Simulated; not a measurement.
# LiSr7S8, PBE: a self-consistent calculation at fixed positions

Program: an electronic-structure code (development build), plane waves with its own PAW datasets. The cell is a crystal's, with a point defect. It was generated, and needn't be a real material.

## Input

Lengths are in Å, energies in eV and positions fractional. Keys for the starting density, mixing and convergence are left out.

```yaml
crystal:
  lattice:
    - [0.0, 5.96614426, 5.96614426]
    - [5.96614426, 0.0, 5.96614426]
    - [5.96614426, 5.96614426, 0.0]
  atoms:
    - { symbol: Li, position: [0.0, 0.0, 0.0] }
    - { symbol: Sr, position: [0.0, 0.0, 0.5] }
    - { symbol: Sr, position: [0.0, 0.5, 0.0] }
    - { symbol: Sr, position: [0.0, 0.5, 0.5] }
    - { symbol: Sr, position: [0.5, 0.0, 0.0] }
    - { symbol: Sr, position: [0.5, 0.0, 0.5] }
    - { symbol: Sr, position: [0.5, 0.5, 0.0] }
    - { symbol: Sr, position: [0.5, 0.5, 0.5] }
    - { symbol: S, position: [0.25, 0.25, 0.25] }
    - { symbol: S, position: [0.25, 0.25, 0.75], spin: 0.1667 }
    - { symbol: S, position: [0.25, 0.75, 0.25], spin: 0.1667 }
    - { symbol: S, position: [0.25, 0.75, 0.75], spin: 0.1667 }
    - { symbol: S, position: [0.75, 0.25, 0.25], spin: 0.1667 }
    - { symbol: S, position: [0.75, 0.25, 0.75], spin: 0.1667 }
    - { symbol: S, position: [0.75, 0.75, 0.25], spin: 0.1667 }
    - { symbol: S, position: [0.75, 0.75, 0.75] }
kpoints:
  mp_grid: { grid: [3, 3, 3], shift: [0.0, 0.0, 0.0] }
magnetization:
  spin_polarized: true
scf:
  occupations: { method: fermi_dirac, width: 0.0169 }
hamiltonian:
  pseudopotentials: { kind: paw }
  xc: pbe
basis:
  ecutwfc: 420
```

## Result

- Free energy: -32261.4288 eV per cell, -2016.3393 eV per atom (its zero depends on the PAW datasets)
- Energy extrapolated to zero smearing: -32261.4228 eV per cell
- Valence electrons: 121
- k-points at the start of the run: 4
- Spin: collinear
- Total spin moment of the cell: about 0.8 μB

Electrons near each atom are the smooth valence density's integral over a sphere (radii in Å: Li 1.40, Sr 1.40, S 1.32). The spheres may overlap, only waves up to 11 Å⁻¹ are summed, and the values aren't ionic charges. The spin moments are the program's own, from other spheres that don't overlap.

| Atom | Electrons | Spin moment, μB |
|---|---|---|
| Li 1 | 2.29 | 0.00 |
| Sr 2 | 8.05 | 0.00 |
| Sr 3 | 8.05 | 0.00 |
| Sr 4 | 8.05 | 0.00 |
| Sr 5 | 8.05 | 0.00 |
| Sr 6 | 8.05 | 0.00 |
| Sr 7 | 8.05 | 0.00 |
| Sr 8 | 8.06 | 0.00 |
| S 9 | 5.38 | 0.03 |
| S 10 | 5.32 | 0.10 |
| S 11 | 5.32 | 0.10 |
| S 12 | 5.32 | 0.10 |
| S 13 | 5.32 | 0.10 |
| S 14 | 5.32 | 0.10 |
| S 15 | 5.32 | 0.10 |
| S 16 | 5.38 | 0.03 |

Long-wave Fourier components of the smooth valence density, as its integral over the cell times exp(-iG·r), in electrons:

| h k l | d, Å | Re | Im |
|---|---|---|---|
| 0 0 1 | 6.889 | -5.71 | 0.00 |
| 0 1 0 | 6.889 | -5.71 | 0.00 |
| 1 0 0 | 6.889 | -5.71 | 0.00 |
| 1 1 1 | 6.889 | -5.71 | 0.00 |
| 0 1 1 | 5.966 | -5.34 | 0.00 |
| 1 0 1 | 5.966 | -5.34 | 0.00 |
| 1 1 0 | 5.966 | -5.34 | 0.00 |
| 0 1 -1 | 4.219 | -4.25 | 0.00 |
| 1 0 -1 | 4.219 | -4.25 | 0.00 |
| 1 1 2 | 4.219 | -4.25 | 0.00 |
| 1 2 1 | 4.219 | -4.25 | 0.00 |
| 1 -1 0 | 4.219 | -4.25 | 0.00 |
| 2 1 1 | 4.219 | -4.25 | 0.00 |
| 0 1 2 | 3.598 | -3.64 | 0.00 |

This state isn't known to be the ground state.
